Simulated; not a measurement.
# O2N4H8C2, a composed functional: a self-consistent calculation at fixed positions

Program: an electronic-structure code (development build), plane waves with its own PAW datasets. The cell is strained, with displaced atoms. It was generated, and needn't be a real material.

## Input

Lengths are in Å, energies in eV and positions fractional. Keys for the starting density, mixing and convergence are left out.

```yaml
crystal:
  lattice:
    - [5.534718, -0.016259, 0.005548]
    - [-0.016259, 5.56094, 0.016525]
    - [0.004661, 0.013883, 4.662943]
  atoms:
    - { symbol: O, position: [0.003656, 0.503569, 0.589446] }
    - { symbol: O, position: [0.507842, 0.998027, 0.411043] }
    - { symbol: "N", position: [0.146583, 0.633859, 0.185343] }
    - { symbol: "N", position: [0.65387, 0.857914, 0.830539] }
    - { symbol: "N", position: [0.857131, 0.35978, 0.174926] }
    - { symbol: "N", position: [0.357005, 0.135308, 0.817335] }
    - { symbol: H, position: [0.266842, 0.763423, 0.278813] }
    - { symbol: H, position: [0.752564, 0.735199, 0.719055] }
    - { symbol: H, position: [0.737304, 0.24335, 0.287692] }
    - { symbol: H, position: [0.234153, 0.262365, 0.715541] }
    - { symbol: H, position: [0.146242, 0.63586, 0.969547] }
    - { symbol: H, position: [0.642548, 0.860068, 0.030104] }
    - { symbol: H, position: [0.848466, 0.354177, 0.966915] }
    - { symbol: H, position: [0.350132, 0.162969, 0.028948] }
    - { symbol: C, position: [0.99842, 0.496906, 0.327788] }
    - { symbol: C, position: [0.495277, 0.997175, 0.66711] }
kpoints:
  mp_grid: { grid: [3, 3, 4], shift: [0.5, 0.0, 0.0] }
magnetization:
  spin_polarized: false
scf:
  occupations: { method: fermi_dirac }
  lower_state_search: "off"
hamiltonian:
  pseudopotentials: { kind: paw }
  xc:
    exchange: { pbe: { weight: 1.0, kappa: 0.531, mu: 0.2587 } }
    correlation: { pbe: { weight: 1.0, beta: 0.0663 } }
basis:
  ecutwfc: 420
```

## Result

- Free energy: -3307.5334 eV per cell, -206.7208 eV per atom (its zero depends on the PAW datasets)
- Energy extrapolated to zero smearing: -3307.5334 eV per cell
- Valence electrons: 48
- k-points at the start of the run: 19
- Spin: not polarised

Electrons near each atom are the smooth valence density's integral over a sphere (radii in Å: O 0.95, N 1.02, H 0.66, C 1.06). The spheres may overlap, only waves up to 11 Å⁻¹ are summed, and the values aren't ionic charges.

| Atom | Electrons |
|---|---|
| O 1 | 6.04 |
| O 2 | 6.08 |
| N 3 | 5.68 |
| N 4 | 5.64 |
| N 5 | 5.71 |
| N 6 | 5.66 |
| H 7 | 0.84 |
| H 8 | 0.93 |
| H 9 | 0.87 |
| H 10 | 0.82 |
| H 11 | 0.97 |
| H 12 | 1.12 |
| H 13 | 1.03 |
| H 14 | 0.97 |
| C 15 | 6.03 |
| C 16 | 5.90 |

Long-wave Fourier components of the smooth valence density, as its integral over the cell times exp(-iG·r), in electrons:

| h k l | d, Å | Re | Im |
|---|---|---|---|
| 0 1 0 | 5.561 | -0.19 | 0.14 |
| 1 0 0 | 5.535 | 0.14 | 0.24 |
| 0 0 1 | 4.663 | -2.05 | -0.07 |
| 1 -1 0 | 3.934 | -22.6 | 0.60 |
| 1 1 0 | 3.911 | -22.8 | 0.33 |
| 0 1 1 | 3.583 | -0.14 | 7.57 |
| 1 0 1 | 3.570 | 0.09 | -6.64 |
| 0 1 -1 | 3.562 | 0.09 | -7.71 |
| 1 0 -1 | 3.562 | -0.06 | 7.37 |
| 1 -1 -1 | 3.011 | 6.18 | -9.51 |
| 1 1 1 | 3.005 | 6.42 | -9.63 |
| 1 -1 1 | 3.003 | 7.25 | 9.73 |
| 1 1 -1 | 2.988 | 6.27 | 8.96 |
| 0 2 0 | 2.780 | 7.78 | 0.04 |

This state isn't known to be the ground state.
